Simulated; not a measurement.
# Ru3Hf, PBEsol: a self-consistent calculation at fixed positions

Program: an electronic-structure code (development build), plane waves with its own PAW datasets. The cell is a known structure type with other elements put in, at an estimated volume. It was generated, and needn't be a real material.

## Input

Lengths are in Å, energies in eV and positions fractional. Keys for the starting density, mixing and convergence are left out.

```yaml
crystal:
  lattice:
    - [3.865238, 0.0, 0.0]
    - [0.0, 3.865238, 0.0]
    - [0.0, 0.0, 3.865238]
  atoms:
    - { symbol: Ru, position: [0.0, 0.5, 0.5] }
    - { symbol: Ru, position: [0.5, 0.0, 0.5] }
    - { symbol: Ru, position: [0.5, 0.5, 0.0] }
    - { symbol: Hf, position: [0.0, 0.0, 0.0] }
kpoints:
  mp_grid: { grid: [5, 5, 5], shift: [0.0, 0.0, 0.0] }
magnetization:
  spin_polarized: false
scf:
  occupations: { method: tetrahedron }
  lower_state_search: "off"
hamiltonian:
  pseudopotentials: { kind: paw }
  xc: pbesol
basis:
  ecutwfc: 420
```

## Result

- Free energy: -33048.0824 eV per cell, -8262.0206 eV per atom (its zero depends on the PAW datasets)
- Valence electrons: 74
- k-points at the start of the run: 10
- Spin: not polarised

Electrons near each atom are the smooth valence density's integral over a sphere (radii in Å: Ru 1.40, Hf 1.40). The spheres may overlap, only waves up to 11 Å⁻¹ are summed, and the values aren't ionic charges.

| Atom | Electrons |
|---|---|
| Ru 1 | 15.45 |
| Ru 2 | 15.45 |
| Ru 3 | 15.45 |
| Hf 4 | 24.49 |

Long-wave Fourier components of the smooth valence density, as its integral over the cell times exp(-iG·r), in electrons:

| h k l | d, Å | Re | Im |
|---|---|---|---|
| 0 0 1 | 3.865 | 8.42 | 0.00 |
| 0 1 0 | 3.865 | 8.42 | 0.00 |
| 1 0 0 | 3.865 | 8.42 | 0.00 |
| 0 1 1 | 2.733 | 7.50 | 0.00 |
| 0 1 -1 | 2.733 | 7.50 | 0.00 |
| 1 0 1 | 2.733 | 7.50 | 0.00 |
| 1 0 -1 | 2.733 | 7.50 | 0.00 |
| 1 1 0 | 2.733 | 7.50 | 0.00 |
| 1 -1 0 | 2.733 | 7.50 | 0.00 |
| 1 1 1 | 2.232 | 34.1 | 0.00 |
| 1 1 -1 | 2.232 | 34.1 | 0.00 |
| 1 -1 1 | 2.232 | 34.1 | 0.00 |
| 1 -1 -1 | 2.232 | 34.1 | 0.00 |
| 0 0 2 | 1.933 | 27.8 | 0.00 |

This state isn't known to be the ground state.
